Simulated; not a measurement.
# Na2Ho2O4, PBE with spin-orbit coupling: a self-consistent calculation at fixed positions

Program: an electronic-structure code (development build), plane waves with its own PAW datasets. The cell is a known structure type with other elements put in, at an estimated volume. It was generated, and needn't be a real material.

## Input

Lengths are in Å, energies in eV and positions fractional. Keys for the starting density, mixing and convergence are left out.

```yaml
crystal:
  lattice:
    - [0.0, 5.808816, 0.0]
    - [-3.353726, 3.872541, 5.48169]
    - [0.0, 3.872541, 5.48169]
  atoms:
    - { symbol: Na, position: [0.0, 0.0, 0.5] }
    - { symbol: Na, position: [0.5, 0.5, 0.0] }
    - { symbol: Ho, position: [0.0, 0.0, 0.0], spin: 4, spin_axis: [0.0, 0.57699, 0.81675] }
    - { symbol: Ho, position: [0.5, 0.5, 0.5], spin: -4, spin_axis: [0.0, 0.57699, 0.81675] }
    - { symbol: O, position: [0.472, 0.0, 0.792] }
    - { symbol: O, position: [0.972, 0.5, 0.292] }
    - { symbol: O, position: [0.028, 0.5, 0.708] }
    - { symbol: O, position: [0.528, 0.0, 0.208] }
kpoints:
  mp_grid: { grid: [4, 5, 6], shift: [0.5, 0.0, 0.0] }
magnetization:
  noncollinear: true
  spin_orbit: true
scf:
  occupations: { method: gaussian, width: 0.1527 }
hamiltonian:
  pseudopotentials: { kind: paw_fr }
  xc: pbe
basis:
  ecutwfc: 420
```

## Result

- Free energy: -27918.7573 eV per cell, -3489.8447 eV per atom (its zero depends on the PAW datasets)
- Energy extrapolated to zero smearing: -27918.7573 eV per cell
- Valence electrons: 84
- k-points at the start of the run: 60
- Spin: spinor wavefunctions
- Total spin moment of the cell: about (0.0, 0.0, 0.0) μB

Electrons near each atom are the smooth valence density's integral over a sphere (radii in Å: Na 1.40, Ho 1.40, O 0.95). The spheres may overlap, only waves up to 11 Å⁻¹ are summed, and the values aren't ionic charges. The spin moments are the program's own, under a smooth weight round each atom that overlaps its neighbours', so an atom can show some of a neighbour's spin and they needn't add up to the total.

| Atom | Electrons | Spin moment (x, y, z), μB |
|---|---|---|
| Na 1 | 8.38 | 0.00, 0.00, 0.00 |
| Na 2 | 8.38 | 0.00, 0.00, 0.00 |
| Ho 3 | 19.18 | 0.31, 3.47, 0.70 |
| Ho 4 | 19.18 | -0.31, -3.47, -0.70 |
| O 5 | 5.71 | 0.00, -0.04, -0.01 |
| O 6 | 5.71 | 0.00, 0.04, 0.01 |
| O 7 | 5.71 | 0.00, 0.04, 0.01 |
| O 8 | 5.71 | 0.00, -0.04, -0.01 |

Long-wave Fourier components of the smooth valence density, as its integral over the cell times exp(-iG·r), in electrons:

| h k l | d, Å | Re | Im |
|---|---|---|---|
| 0 1 1 | 5.482 | 25.6 | 0.00 |
| 1 0 1 | 2.860 | 11.4 | 0.00 |
| 1 2 1 | 2.860 | 11.4 | 0.00 |
| 2 1 1 | 2.860 | 11.4 | 0.00 |
| 0 2 2 | 2.741 | 23.4 | 0.00 |
| 1 1 0 | 2.739 | 21.2 | 0.00 |
| 1 -1 0 | 2.739 | 21.2 | 0.00 |
| 2 2 2 | 2.739 | 21.2 | 0.00 |
| 1 1 2 | 2.372 | 48.5 | 0.00 |
| 1 3 2 | 2.372 | 48.5 | 0.00 |
| 2 0 0 | 2.372 | 48.5 | 0.00 |
| 1 0 -1 | 2.177 | 3.42 | 0.00 |
| 1 -2 -1 | 2.177 | 3.42 | 0.00 |
| 2 3 3 | 2.177 | 3.42 | 0.00 |

This state isn't known to be the ground state. An open f shell has many self-consistent states, and a run often ends in a higher one.
